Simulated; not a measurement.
# Ag3Fe3Ge6, LDA with spin-orbit coupling: a self-consistent calculation at fixed positions

Program: an electronic-structure code (development build), plane waves with its own PAW datasets. The cell is a known structure type with other elements put in, at an estimated volume. It was generated, and needn't be a real material.

## Input

Lengths are in Å, energies in eV and positions fractional. Keys for the starting density, mixing and convergence are left out.

```yaml
crystal:
  lattice:
    - [3.317732, 5.746478, 0.0]
    - [-3.317732, 5.746478, 0.0]
    - [0.0, 0.0, 4.967867]
  atoms:
    - { symbol: Ag, position: [0.0, 0.0, 0.0] }
    - { symbol: Fe, position: [0.5, 0.5, 0.5] }
    - { symbol: Fe, position: [0.0, 0.5, 0.5] }
    - { symbol: Fe, position: [0.5, 0.0, 0.5] }
    - { symbol: Ge, position: [0.1667, 0.6666, 0.75] }
    - { symbol: Ge, position: [0.1667, 0.1667, 0.75] }
    - { symbol: Ge, position: [0.6666, 0.1667, 0.75] }
    - { symbol: Ge, position: [0.8333, 0.3334, 0.25] }
    - { symbol: Ge, position: [0.3334, 0.8333, 0.25] }
    - { symbol: Ge, position: [0.8333, 0.8333, 0.25] }
    - { symbol: Ag, position: [0.3333, 0.3334, 0.25] }
    - { symbol: Ag, position: [0.6667, 0.6666, 0.75] }
kpoints:
  mp_grid: { grid: [3, 3, 4], shift: [0.0, 0.0, 0.0] }
magnetization:
  noncollinear: true
  spin_orbit: true
scf:
  occupations: { method: gaussian, width: 0.0404 }
hamiltonian:
  pseudopotentials: { kind: paw_fr }
  xc: lda
basis:
  ecutwfc: 420
```

## Result

- Free energy: -60927.6132 eV per cell, -5077.3011 eV per atom (its zero depends on the PAW datasets)
- Energy extrapolated to zero smearing: -60927.6091 eV per cell
- Valence electrons: 189
- k-points at the start of the run: 14
- Spin: spinor wavefunctions, with every site's spin moment under 0.01 μB

Electrons near each atom are the smooth valence density's integral over a sphere (radii in Å: Ag 1.40, Fe 1.40, Ge 1.40). The spheres may overlap, only waves up to 11 Å⁻¹ are summed, and the values aren't ionic charges.

| Atom | Electrons |
|---|---|
| Ag 1 | 19.13 |
| Fe 2 | 16.51 |
| Fe 3 | 16.51 |
| Fe 4 | 16.51 |
| Ge 5 | 13.24 |
| Ge 6 | 13.23 |
| Ge 7 | 13.23 |
| Ge 8 | 13.24 |
| Ge 9 | 13.23 |
| Ge 10 | 13.23 |
| Ag 11 | 18.46 |
| Ag 12 | 18.46 |

Long-wave Fourier components of the smooth valence density, as its integral over the cell times exp(-iG·r), in electrons:

| h k l | d, Å | Re | Im |
|---|---|---|---|
| 0 1 0 | 5.747 | -2.26 | 0.00 |
| 1 0 0 | 5.747 | -2.24 | 0.00 |
| 1 1 0 | 5.747 | -2.24 | 0.00 |
| 0 0 1 | 4.968 | -26.1 | 0.00 |
| 0 1 1 | 3.758 | 21.0 | 0.00 |
| 0 1 -1 | 3.758 | 33.6 | 0.00 |
| 1 0 1 | 3.758 | 21.0 | 0.00 |
| 1 0 -1 | 3.758 | 33.6 | 0.00 |
| 1 1 1 | 3.758 | 33.6 | 0.00 |
| 1 1 -1 | 3.758 | 21.0 | 0.00 |
| 1 2 0 | 3.318 | 7.72 | 0.00 |
| 1 -1 0 | 3.318 | 7.72 | 0.00 |
| 2 1 0 | 3.318 | 7.72 | 0.00 |
| 0 2 0 | 2.873 | 5.50 | 0.00 |

A later search on this cell and these settings reached a state 3.7 meV per atom lower, so the state above isn't the ground state.
